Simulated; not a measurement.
# Mg2Mn4O8, a composed functional: a self-consistent calculation at fixed positions

Program: an electronic-structure code (development build), plane waves with its own PAW datasets. The cell is a slab in vacuum. It was generated, and needn't be a real material.

## Input

Lengths are in Å, energies in eV and positions fractional. Keys for the starting density, mixing and convergence are left out.

```yaml
crystal:
  lattice:
    - [5.699399, 0.0, 0.0]
    - [0.101591, 5.778728, 0.0]
    - [0.0, 0.0, 18.114074]
  atoms:
    - { symbol: Mg, position: [0.18947, 0.19907, 0.093206] }
    - { symbol: Mg, position: [0.192457, 0.694518, 0.220463] }
    - { symbol: Mn, position: [0.928921, 0.687665, 0.031984], spin: 4.5 }
    - { symbol: Mn, position: [0.684429, 0.948327, 0.162858], spin: 4.5 }
    - { symbol: Mn, position: [0.440672, 0.692051, 0.032451], spin: 4.5 }
    - { symbol: Mn, position: [0.707936, 0.44769, 0.159968], spin: 4.5 }
    - { symbol: O, position: [0.946677, 0.702896, 0.160643] }
    - { symbol: O, position: [0.181104, 0.443643, 0.033757] }
    - { symbol: O, position: [0.45257, 0.690578, 0.161042] }
    - { symbol: O, position: [0.181908, 0.94083, 0.033813] }
    - { symbol: O, position: [0.446595, 0.195101, 0.160878] }
    - { symbol: O, position: [0.695824, 0.440557, 0.037461] }
    - { symbol: O, position: [0.95429, 0.190418, 0.161353] }
    - { symbol: O, position: [0.697208, 0.939061, 0.034325] }
kpoints:
  mp_grid: { grid: [3, 3, 1], shift: [0.0, 0.0, 0.0] }
magnetization:
  spin_polarized: true
scf:
  occupations: { method: cold, width: 0.2712 }
hamiltonian:
  pseudopotentials: { kind: paw }
  xc: { exchange: rpw86, correlation: lda }
basis:
  ecutwfc: 420
```

## Result

- Free energy: -24342.9609 eV per cell, -1738.7829 eV per atom (its zero depends on the PAW datasets)
- Energy extrapolated to zero smearing: -24343.0080 eV per cell
- Valence electrons: 128
- k-points at the start of the run: 5
- Spin: collinear
- Total spin moment of the cell: about 0.1 μB

Electrons near each atom are the smooth valence density's integral over a sphere (radii in Å: Mg 1.40, Mn 1.40, O 0.95). The spheres may overlap, only waves up to 11 Å⁻¹ are summed, and the values aren't ionic charges. The spin moments are the program's own, from other spheres that don't overlap.

| Atom | Electrons | Spin moment, μB |
|---|---|---|
| Mg 1 | 10.76 | 0.00 |
| Mg 2 | 9.79 | 0.00 |
| Mn 3 | 14.62 | -2.99 |
| Mn 4 | 14.48 | -3.04 |
| Mn 5 | 14.34 | 3.19 |
| Mn 6 | 14.47 | 3.09 |
| O 7 | 5.75 | -0.01 |
| O 8 | 5.70 | 0.01 |
| O 9 | 5.74 | 0.01 |
| O 10 | 5.66 | 0.00 |
| O 11 | 5.66 | -0.04 |
| O 12 | 5.58 | 0.12 |
| O 13 | 5.67 | 0.01 |
| O 14 | 5.56 | -0.12 |

Long-wave Fourier components of the smooth valence density, as its integral over the cell times exp(-iG·r), in electrons:

| h k l | d, Å | Re | Im |
|---|---|---|---|
| 0 0 1 | 18.114 | 90.8 | -71.4 |
| 0 0 2 | 9.057 | 19.7 | -79.9 |
| 0 0 3 | 6.038 | -15.6 | -35.3 |
| 0 1 0 | 5.779 | -9.51 | 24.0 |
| 1 0 0 | 5.699 | -1.73 | 9.73 |
| 0 1 1 | 5.505 | 0.51 | 21.2 |
| 0 1 -1 | 5.505 | -15.8 | 15.2 |
| 1 0 1 | 5.436 | 8.24 | 8.28 |
| 1 0 -1 | 5.436 | -9.45 | 3.28 |
| 0 1 2 | 4.872 | -0.49 | 13.6 |
| 0 1 -2 | 4.872 | -10.1 | 8.66 |
| 1 0 2 | 4.823 | 14.6 | -2.02 |
| 1 0 -2 | 4.823 | -8.91 | -8.68 |
| 0 0 4 | 4.529 | 2.86 | 1.99 |

This state isn't known to be the ground state.
